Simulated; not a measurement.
# Nd2F2S2SrGeO3, PBE: a self-consistent calculation at fixed positions

Program: an electronic-structure code (development build), plane waves with its own PAW datasets. The cell is a stack of two films. It was generated, and needn't be a real material.

## Input

Lengths are in Å, energies in eV and positions fractional. Keys for the starting density, mixing and convergence are left out.

```yaml
crystal:
  lattice:
    - [3.984867, 0.013778, -0.050664]
    - [0.013778, 3.959003, 0.012704]
    - [-0.149697, 0.037537, 11.24734]
  atoms:
    - { symbol: Nd, position: [0.902484, 0.926059, 0.455629] }
    - { symbol: Nd, position: [0.435938, 0.442505, 0.166992] }
    - { symbol: F, position: [0.395139, 0.937051, 0.309857] }
    - { symbol: F, position: [0.891688, 0.440608, 0.310449] }
    - { symbol: S, position: [0.904961, 0.939511, 0.089882] }
    - { symbol: S, position: [0.398485, 0.421053, 0.536992] }
    - { symbol: Sr, position: [0.359996, 0.619173, 0.909791] }
    - { symbol: Ge, position: [0.831904, 0.153164, 0.744001] }
    - { symbol: O, position: [0.860337, 0.132083, 0.913118] }
    - { symbol: O, position: [0.365097, 0.135074, 0.759586] }
    - { symbol: O, position: [0.86176, 0.627299, 0.753225] }
kpoints:
  mp_grid: { grid: [5, 5, 2], shift: [0.5, 0.5, 0.5] }
magnetization:
  spin_polarized: false
scf:
  occupations: { method: fermi_dirac }
  lower_state_search: "off"
hamiltonian:
  pseudopotentials: { kind: paw }
  xc: pbe
basis:
  ecutwfc: 420
```

## Result

- Free energy: -27630.7122 eV per cell, -2511.8829 eV per atom (its zero depends on the PAW datasets)
- Energy extrapolated to zero smearing: -27630.0921 eV per cell
- Valence electrons: 96
- k-points at the start of the run: 25
- Spin: not polarised

Electrons near each atom are the smooth valence density's integral over a sphere (radii in Å: Nd 1.40, F 0.96, S 1.32, Sr 1.40, Ge 1.40, O 0.95). The spheres may overlap, only waves up to 11 Å⁻¹ are summed, and the values aren't ionic charges.

| Atom | Electrons |
|---|---|
| Nd 1 | 11.39 |
| Nd 2 | 11.51 |
| F 3 | 6.70 |
| F 4 | 6.71 |
| S 5 | 5.37 |
| S 6 | 5.29 |
| Sr 7 | 8.11 |
| Ge 8 | 13.61 |
| O 9 | 5.63 |
| O 10 | 5.66 |
| O 11 | 5.64 |

Long-wave Fourier components of the smooth valence density, as its integral over the cell times exp(-iG·r), in electrons:

| h k l | d, Å | Re | Im |
|---|---|---|---|
| 0 0 1 | 11.244 | 0.96 | 3.95 |
| 0 0 2 | 5.622 | -17.0 | 10.7 |
| 1 0 0 | 3.984 | 3.63 | 10.2 |
| 0 1 0 | 3.959 | 4.63 | -8.08 |
| 1 0 -1 | 3.786 | 3.02 | -10.7 |
| 0 0 3 | 3.748 | -7.51 | -12.1 |
| 0 1 1 | 3.742 | 2.57 | 5.64 |
| 0 1 -1 | 3.726 | -14.0 | -9.29 |
| 1 0 1 | 3.725 | -14.2 | 3.97 |
| 1 0 -2 | 3.291 | 5.24 | -11.5 |
| 0 1 2 | 3.247 | -1.86 | 18.2 |
| 0 1 -2 | 3.227 | 5.81 | 4.03 |
| 1 0 2 | 3.211 | -0.28 | 1.99 |
| 1 1 0 | 2.818 | 13.3 | 5.61 |

This state isn't known to be the ground state.
